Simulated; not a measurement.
# P8Si4, a composed functional: a self-consistent calculation at fixed positions

Program: an electronic-structure code (development build), plane waves with its own PAW datasets. The cell is strained, with displaced atoms. It was generated, and needn't be a real material.

## Input

Lengths are in Å, energies in eV and positions fractional. Keys for the starting density, mixing and convergence are left out.

```yaml
crystal:
  lattice:
    - [5.719135, -0.016034, 0.009721]
    - [-0.016034, 5.744527, 0.00449]
    - [0.009721, 0.00449, 5.72694]
  atoms:
    - { symbol: P, position: [0.383076, 0.396685, 0.353914] }
    - { symbol: P, position: [0.13746, 0.607913, 0.869012] }
    - { symbol: P, position: [0.910477, 0.100061, 0.573434] }
    - { symbol: P, position: [0.623415, 0.927815, 0.108422] }
    - { symbol: P, position: [0.603333, 0.634901, 0.60678] }
    - { symbol: P, position: [0.887726, 0.393414, 0.072693] }
    - { symbol: P, position: [0.100066, 0.881434, 0.373298] }
    - { symbol: P, position: [0.384619, 0.137015, 0.88536] }
    - { symbol: Si, position: [0.020445, 0.029809, 0.017362] }
    - { symbol: Si, position: [0.52143, 0.030512, 0.523082] }
    - { symbol: Si, position: [0.483839, 0.517824, 0.989275] }
    - { symbol: Si, position: [0.006585, 0.490234, 0.506129] }
kpoints:
  mp_grid: { grid: [3, 3, 3], shift: [0.5, 0.5, 0.0] }
magnetization:
  spin_polarized: false
scf:
  occupations: { method: fermi_dirac, width: 0.1244 }
  lower_state_search: "off"
hamiltonian:
  pseudopotentials: { kind: paw }
  xc: { exchange: r2scan, correlation: pbesol }
basis:
  ecutwfc: 500
```

## Result

- Free energy: -8658.8468 eV per cell, -721.5706 eV per atom (its zero depends on the PAW datasets)
- Energy extrapolated to zero smearing: -8658.8175 eV per cell
- Valence electrons: 56
- k-points at the start of the run: 14
- Spin: not polarised

Electrons near each atom are the smooth valence density's integral over a sphere (radii in Å: P 1.39, Si 1.40). The spheres may overlap, only waves up to 11 Å⁻¹ are summed, and the values aren't ionic charges.

| Atom | Electrons |
|---|---|
| P 1 | 4.78 |
| P 2 | 4.97 |
| P 3 | 5.07 |
| P 4 | 4.72 |
| P 5 | 4.69 |
| P 6 | 4.83 |
| P 7 | 5.03 |
| P 8 | 4.97 |
| Si 9 | 3.74 |
| Si 10 | 3.62 |
| Si 11 | 3.89 |
| Si 12 | 3.59 |

Long-wave Fourier components of the smooth valence density, as its integral over the cell times exp(-iG·r), in electrons:

| h k l | d, Å | Re | Im |
|---|---|---|---|
| 0 1 0 | 5.745 | 0.20 | -1.19 |
| 0 0 1 | 5.727 | 0.48 | -0.07 |
| 1 0 0 | 5.719 | 0.28 | -1.08 |
| 1 -1 0 | 4.064 | 0.66 | 1.59 |
| 0 1 1 | 4.059 | -1.27 | -2.19 |
| 1 0 1 | 4.054 | -0.34 | -1.23 |
| 0 1 -1 | 4.053 | -0.38 | -0.14 |
| 1 1 0 | 4.042 | 0.31 | 1.40 |
| 1 0 -1 | 4.040 | -1.15 | -0.10 |
| 1 -1 1 | 3.317 | -2.70 | -1.00 |
| 1 -1 -1 | 3.312 | -2.37 | 0.44 |
| 1 1 1 | 3.308 | -1.34 | -1.13 |
| 1 1 -1 | 3.297 | -2.99 | 0.85 |
| 0 2 0 | 2.872 | 5.91 | -1.04 |

This state isn't known to be the ground state.
